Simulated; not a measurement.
# Zn2Fe4S8, r2SCAN: a self-consistent calculation at fixed positions

Program: an electronic-structure code (development build), plane waves with its own PAW datasets. The cell is a known structure type with other elements put in, at an estimated volume. It was generated, and needn't be a real material.

## Input

Lengths are in Å, energies in eV and positions fractional. Keys for the starting density, mixing and convergence are left out.

```yaml
crystal:
  lattice:
    - [0.0, 5.00282868, 5.00282868]
    - [5.00282868, 0.0, 5.00282868]
    - [5.00282868, 5.00282868, 0.0]
  atoms:
    - { symbol: Zn, position: [0.0, 0.0, 0.0] }
    - { symbol: Zn, position: [0.25, 0.25, 0.25] }
    - { symbol: Fe, position: [0.625, 0.625, 0.625] }
    - { symbol: Fe, position: [0.125, 0.625, 0.625] }
    - { symbol: Fe, position: [0.625, 0.625, 0.125] }
    - { symbol: Fe, position: [0.625, 0.125, 0.625] }
    - { symbol: S, position: [0.3842, 0.3842, 0.3842] }
    - { symbol: S, position: [0.4026, 0.8658, 0.8658] }
    - { symbol: S, position: [0.3842, 0.3842, 0.8474] }
    - { symbol: S, position: [0.8658, 0.4026, 0.8658] }
    - { symbol: S, position: [0.8474, 0.3842, 0.3842] }
    - { symbol: S, position: [0.8658, 0.8658, 0.8658] }
    - { symbol: S, position: [0.3842, 0.8474, 0.3842] }
    - { symbol: S, position: [0.8658, 0.8658, 0.4026] }
kpoints:
  mp_grid: { grid: [3, 3, 3], shift: [0.0, 0.0, 0.0] }
magnetization:
  spin_polarized: false
scf:
  occupations: { method: fermi_dirac }
  lower_state_search: "off"
hamiltonian:
  pseudopotentials: { kind: paw }
  xc: r2scan
basis:
  ecutwfc: 500
```

## Result

- Free energy: -31846.0963 eV per cell, -2274.7212 eV per atom (its zero depends on the PAW datasets)
- Energy extrapolated to zero smearing: -31845.7879 eV per cell
- Valence electrons: 136
- k-points at the start of the run: 4
- Spin: not polarised

Electrons near each atom are the smooth valence density's integral over a sphere (radii in Å: Zn 1.40, Fe 1.40, S 1.32). The spheres may overlap, only waves up to 11 Å⁻¹ are summed, and the values aren't ionic charges.

| Atom | Electrons |
|---|---|
| Zn 1 | 11.47 |
| Zn 2 | 11.47 |
| Fe 3 | 15.65 |
| Fe 4 | 15.65 |
| Fe 5 | 15.65 |
| Fe 6 | 15.65 |
| S 7 | 5.36 |
| S 8 | 5.36 |
| S 9 | 5.36 |
| S 10 | 5.36 |
| S 11 | 5.36 |
| S 12 | 5.36 |
| S 13 | 5.36 |
| S 14 | 5.36 |

Long-wave Fourier components of the smooth valence density, as its integral over the cell times exp(-iG·r), in electrons:

| h k l | d, Å | Re | Im |
|---|---|---|---|
| 0 0 1 | 5.777 | -12.1 | 12.1 |
| 0 1 0 | 5.777 | -12.1 | 12.1 |
| 1 0 0 | 5.777 | -12.1 | 12.1 |
| 1 1 1 | 5.777 | -12.1 | -12.1 |
| 0 1 -1 | 3.538 | 18.4 | 0.00 |
| 1 0 -1 | 3.538 | 18.4 | 0.00 |
| 1 1 2 | 3.538 | 18.4 | 0.00 |
| 1 2 1 | 3.538 | 18.4 | 0.00 |
| 1 -1 0 | 3.538 | 18.4 | 0.00 |
| 2 1 1 | 3.538 | 18.4 | 0.00 |
| 0 1 2 | 3.017 | 24.2 | 24.2 |
| 0 2 1 | 3.017 | 24.2 | 24.2 |
| 1 0 2 | 3.017 | 24.2 | 24.2 |
| 1 1 -1 | 3.017 | 24.2 | -24.2 |

This state isn't known to be the ground state.
